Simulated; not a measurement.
# FeO3Sc, r2SCAN with spin-orbit coupling: a self-consistent calculation at fixed positions

Program: an electronic-structure code (development build), plane waves with its own PAW datasets. The cell is a known structure type with other elements put in, then strained and with its atoms displaced. It was generated, and needn't be a real material.

## Input

Lengths are in Å, energies in eV and positions fractional. Keys for the starting density, mixing and convergence are left out.

```yaml
crystal:
  lattice:
    - [3.589032, 0.051246, 0.014329]
    - [0.051246, 3.532964, -0.098646]
    - [0.014329, -0.098646, 3.733462]
  atoms:
    - { symbol: Fe, position: [0.501337, 0.438764, 0.499928], spin: 4, spin_axis: [0.00384, -0.02641, 0.99964] }
    - { symbol: O, position: [0.49345, 0.477392, 0.031335] }
    - { symbol: O, position: [0.986204, 0.518144, 0.457259] }
    - { symbol: O, position: [0.485618, 0.956694, 0.514905] }
    - { symbol: Sc, position: [0.997764, 0.018172, 0.016698] }
kpoints:
  mp_grid: { grid: [5, 5, 5], shift: [0.5, 0.5, 0.5] }
magnetization:
  noncollinear: true
  spin_orbit: true
scf:
  occupations: { method: methfessel_paxton, width: 0.161 }
hamiltonian:
  pseudopotentials: { kind: paw_fr }
  xc: r2scan
basis:
  ecutwfc: 500
```

## Result

- Free energy: -8332.0337 eV per cell, -1666.4067 eV per atom (its zero depends on the PAW datasets)
- Energy extrapolated to zero smearing: -8332.0349 eV per cell
- Valence electrons: 45
- k-points at the start of the run: 125
- Spin: spinor wavefunctions
- Total spin moment of the cell: about (0.0, -0.1, 2.4) μB

Electrons near each atom are the smooth valence density's integral over a sphere (radii in Å: Fe 1.40, O 0.95, Sc 1.40). The spheres may overlap, only waves up to 11 Å⁻¹ are summed, and the values aren't ionic charges. The spin moments are the program's own, under a smooth weight round each atom that overlaps its neighbours', so an atom can show some of a neighbour's spin and they needn't add up to the total.

| Atom | Electrons | Spin moment (x, y, z), μB |
|---|---|---|
| Fe 1 | 18.27 | 0.01, -0.06, 2.19 |
| O 2 | 5.81 | 0.00, -0.01, 0.30 |
| O 3 | 5.83 | 0.00, -0.01, 0.31 |
| O 4 | 5.88 | 0.00, -0.01, 0.56 |
| Sc 5 | 9.25 | 0.00, 0.00, -0.06 |

Long-wave Fourier components of the smooth valence density, as the integral over the cell of the density times exp(-iG·r), in electrons:

| h k l | d, Å | Re | Im |
|---|---|---|---|
| 0 0 1 | 3.729 | -10.2 | -2.64 |
| 1 0 0 | 3.588 | -10.2 | -0.02 |
| 0 1 0 | 3.528 | -9.47 | -4.27 |
| 0 1 -1 | 2.635 | 11.3 | -0.50 |
| 1 0 1 | 2.597 | 12.0 | -1.42 |
| 1 0 -1 | 2.574 | 11.7 | 1.10 |
| 1 1 0 | 2.553 | 11.1 | 2.67 |
| 0 1 1 | 2.496 | 10.5 | 2.76 |
| 1 -1 0 | 2.480 | 10.6 | -3.68 |
| 1 1 -1 | 2.140 | 5.38 | -1.54 |
| 1 -1 1 | 2.109 | 5.40 | 3.13 |
| 1 1 1 | 2.075 | 5.48 | -2.51 |
| 1 -1 -1 | 2.024 | 5.43 | 4.03 |
| 0 0 2 | 1.865 | 18.9 | -0.94 |

A later search on this cell and these settings reached a state 16 meV per atom lower, so the state above isn't the ground state.
